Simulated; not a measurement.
# CdSnNa2S4, PBE with spin-orbit coupling: a self-consistent calculation at fixed positions

Program: an electronic-structure code (development build), plane waves with its own PAW datasets. The cell is strained, with displaced atoms. It was generated, and needn't be a real material.

## Input

Lengths are in Å, energies in eV and positions fractional. Keys for the starting density, mixing and convergence are left out.

```yaml
crystal:
  lattice:
    - [4.703844, 4.583066, -0.124111]
    - [4.759955, -4.63835, -0.078553]
    - [4.841229, -0.005073, -4.738904]
  atoms:
    - { symbol: Cd, position: [0.978831, 0.983123, 0.502769] }
    - { symbol: Sn, position: [0.257533, 0.732039, 0.997233] }
    - { symbol: Na, position: [0.777276, 0.220642, 0.009025] }
    - { symbol: Na, position: [0.525005, 0.461953, 0.501486] }
    - { symbol: S, position: [0.604805, 0.823023, 0.992851] }
    - { symbol: S, position: [0.146267, 0.39083, 0.000779] }
    - { symbol: S, position: [0.353229, 0.093694, 0.546896] }
    - { symbol: S, position: [0.917586, 0.667678, 0.429497] }
kpoints:
  mp_grid: { grid: [4, 4, 4], shift: [0.0, 0.5, 0.5] }
magnetization:
  noncollinear: true
  spin_orbit: true
scf:
  occupations: { method: fermi_dirac, width: 0.0718 }
hamiltonian:
  pseudopotentials: { kind: paw_fr }
  xc: pbe
basis:
  ecutwfc: 420
```

## Result

- Free energy: -20870.6189 eV per cell, -2608.8274 eV per atom (its zero depends on the PAW datasets)
- Energy extrapolated to zero smearing: -20870.6189 eV per cell
- Valence electrons: 76
- k-points at the start of the run: 32
- Spin: spinor wavefunctions, with every site's spin moment under 0.01 μB

Electrons near each atom are the smooth valence density's integral over a sphere (radii in Å: Cd 1.40, Sn 1.40, Na 1.40, S 1.32). The spheres may overlap, only waves up to 11 Å⁻¹ are summed, and the values aren't ionic charges.

| Atom | Electrons |
|---|---|
| Cd 1 | 18.73 |
| Sn 2 | 12.43 |
| Na 3 | 8.22 |
| Na 4 | 8.40 |
| S 5 | 5.39 |
| S 6 | 5.36 |
| S 7 | 5.32 |
| S 8 | 5.40 |

Long-wave Fourier components of the smooth valence density, as the integral over the cell of the density times exp(-iG·r), in electrons:

| h k l | d, Å | Re | Im |
|---|---|---|---|
| 0 1 1 | 5.462 | -11.0 | 6.05 |
| 1 0 1 | 5.455 | -7.82 | -9.16 |
| 0 1 0 | 5.338 | 9.69 | 6.15 |
| 1 0 0 | 5.261 | 10.4 | -2.27 |
| 1 1 1 | 4.728 | -4.97 | -4.99 |
| 0 0 1 | 4.634 | -5.44 | -0.32 |
| 1 -1 0 | 4.610 | 6.66 | 1.71 |
| 1 1 2 | 3.387 | 24.7 | 2.36 |
| 0 2 1 | 3.321 | -36.7 | 1.60 |
| 1 -1 1 | 3.285 | -35.1 | 18.4 |
| 2 0 1 | 3.281 | -35.6 | -9.98 |
| 1 -1 -1 | 3.252 | -34.1 | 17.1 |
| 1 1 0 | 3.237 | 24.8 | 4.46 |
| 1 2 2 | 2.882 | 8.01 | 2.05 |

This state isn't known to be the ground state.
